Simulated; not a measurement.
# F6Be3S, r2SCAN: a self-consistent calculation at fixed positions

Program: an electronic-structure code (development build), plane waves with its own PAW datasets. The cell is a crystal's, with a point defect. It was generated, and needn't be a real material.

## Input

Lengths are in Å, energies in eV and positions fractional. Keys for the starting density, mixing and convergence are left out.

```yaml
crystal:
  lattice:
    - [2.621018, 4.397411, 0.022622]
    - [-2.675781, 4.429029, 0.021448]
    - [0.001285, 0.027851, 5.516592]
  atoms:
    - { symbol: F, position: [0.418843, 0.855676, 0.225318] }
    - { symbol: F, position: [0.73154, 0.412329, 0.550005] }
    - { symbol: F, position: [0.843173, 0.733725, 0.864587] }
    - { symbol: F, position: [0.248923, 0.158967, 0.801745] }
    - { symbol: F, position: [0.148841, 0.563751, 0.468972] }
    - { symbol: F, position: [0.587778, 0.276134, 0.122815] }
    - { symbol: Be, position: [0.45726, 0.533461, 0.346732] }
    - { symbol: Be, position: [0.010573, 0.465397, 0.660504] }
    - { symbol: Be, position: [0.511084, 0.012577, 0.004959] }
    - { symbol: S, position: [0.572156, 0.033172, 0.521817] }
kpoints:
  mp_grid: { grid: [4, 4, 3], shift: [0.5, 0.5, 0.5] }
magnetization:
  spin_polarized: false
scf:
  occupations: { method: fermi_dirac }
  lower_state_search: "off"
hamiltonian:
  pseudopotentials: { kind: paw }
  xc: r2scan
basis:
  ecutwfc: 500
```

## Result

- Free energy: -6049.8356 eV per cell, -604.9836 eV per atom (its zero depends on the PAW datasets)
- Energy extrapolated to zero smearing: -6049.7164 eV per cell
- Valence electrons: 54
- k-points at the start of the run: 24
- Spin: not polarised

Electrons near each atom are the smooth valence density's integral over a sphere (radii in Å: F 0.96, Be 1.31, S 1.32). The spheres may overlap, only waves up to 11 Å⁻¹ are summed, and the values aren't ionic charges.

| Atom | Electrons |
|---|---|
| F 1 | 6.79 |
| F 2 | 6.78 |
| F 3 | 6.76 |
| F 4 | 6.80 |
| F 5 | 6.85 |
| F 6 | 6.76 |
| Be 7 | 3.47 |
| Be 8 | 4.47 |
| Be 9 | 3.37 |
| S 10 | 5.15 |

Long-wave Fourier components of the smooth valence density, as its integral over the cell times exp(-iG·r), in electrons:

| h k l | d, Å | Re | Im |
|---|---|---|---|
| 0 0 1 | 5.516 | -5.41 | 1.51 |
| 0 1 0 | 4.566 | -2.45 | -2.07 |
| 1 0 0 | 4.517 | -8.82 | 2.10 |
| 1 1 0 | 4.413 | -9.25 | 1.80 |
| 0 1 1 | 3.526 | 10.9 | -0.31 |
| 0 1 -1 | 3.509 | 6.24 | 0.63 |
| 1 0 1 | 3.505 | -4.50 | 11.6 |
| 1 0 -1 | 3.485 | -0.74 | -9.73 |
| 1 1 1 | 3.463 | -1.73 | -10.2 |
| 1 1 -1 | 3.429 | -3.18 | 10.0 |
| 0 0 2 | 2.758 | 1.86 | -0.21 |
| 1 -1 0 | 2.648 | -6.94 | -10.2 |
| 1 2 0 | 2.585 | -6.59 | -11.9 |
| 2 1 0 | 2.559 | -6.18 | 10.5 |

This state isn't known to be the ground state.
